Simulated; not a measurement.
# Rh3Y, a composed functional: a self-consistent calculation at fixed positions

Program: an electronic-structure code (development build), plane waves with its own PAW datasets. The cell is a known structure type with other elements put in, then strained and with its atoms displaced. It was generated, and needn't be a real material.

## Input

Lengths are in Å, energies in eV and positions fractional. Keys for the starting density, mixing and convergence are left out.

```yaml
crystal:
  lattice:
    - [4.156525, 0.015428, 0.008599]
    - [0.015428, 4.164709, 0.002177]
    - [0.008599, 0.002177, 4.16189]
  atoms:
    - { symbol: Rh, position: [0.98722, 0.516248, 0.534668] }
    - { symbol: Rh, position: [0.515104, 0.990846, 0.534744] }
    - { symbol: Rh, position: [0.519497, 0.460915, 0.986499] }
    - { symbol: "Y", position: [0.014156, 0.020703, 0.999203] }
kpoints:
  mp_grid: { grid: [3, 3, 3], shift: [0, 0, 0] }
magnetization:
  spin_polarized: false
scf:
  occupations: { method: cold, width: 0.0395 }
hamiltonian:
  pseudopotentials: { kind: paw }
  xc: { exchange: pbe, correlation: pbe, exx: { coeff: 0.43 } }
basis:
  ecutwfc: 420
```

## Result

The hybrid ran on the mesh above. Its free energy and density were then corrected to a 4×4×4 mesh, by adding the change that a PBE run showed between the two meshes.

- Free energy: -23069.6785 eV per cell, -5767.4196 eV per atom (its zero depends on the PAW datasets)
- Valence electrons: 62
- k-points at the start of the run: 14
- Spin: not polarised

Electrons near each atom are the smooth valence density's integral over a sphere (radii in Å: Rh 1.40, Y 1.40). The spheres may overlap, only waves up to 11 Å⁻¹ are summed, and the values aren't ionic charges.

| Atom | Electrons |
|---|---|
| Rh 1 | 16.22 |
| Rh 2 | 16.21 |
| Rh 3 | 16.24 |
| Y 4 | 8.93 |

Long-wave Fourier components of the smooth valence density, as its integral over the cell times exp(-iG·r), in electrons:

| h k l | d, Å | Re | Im |
|---|---|---|---|
| 0 1 0 | 4.165 | -5.81 | -2.07 |
| 0 0 1 | 4.162 | -5.62 | 6.95 |
| 1 0 0 | 4.156 | -6.11 | 3.32 |
| 1 1 0 | 2.953 | -5.69 | 0.83 |
| 1 0 1 | 2.947 | -5.93 | -1.82 |
| 0 1 1 | 2.945 | -5.35 | -5.72 |
| 0 1 -1 | 2.942 | -5.05 | -4.07 |
| 1 0 -1 | 2.935 | -4.91 | -0.11 |
| 1 -1 0 | 2.931 | -5.90 | -3.91 |
| 1 1 1 | 2.413 | 28.9 | -3.27 |
| 1 1 -1 | 2.404 | 29.2 | 2.70 |
| 1 -1 1 | 2.399 | 28.5 | -5.63 |
| 1 -1 -1 | 2.394 | 27.8 | 0.29 |
| 0 2 0 | 2.082 | 23.2 | 1.95 |

This state isn't known to be the ground state.
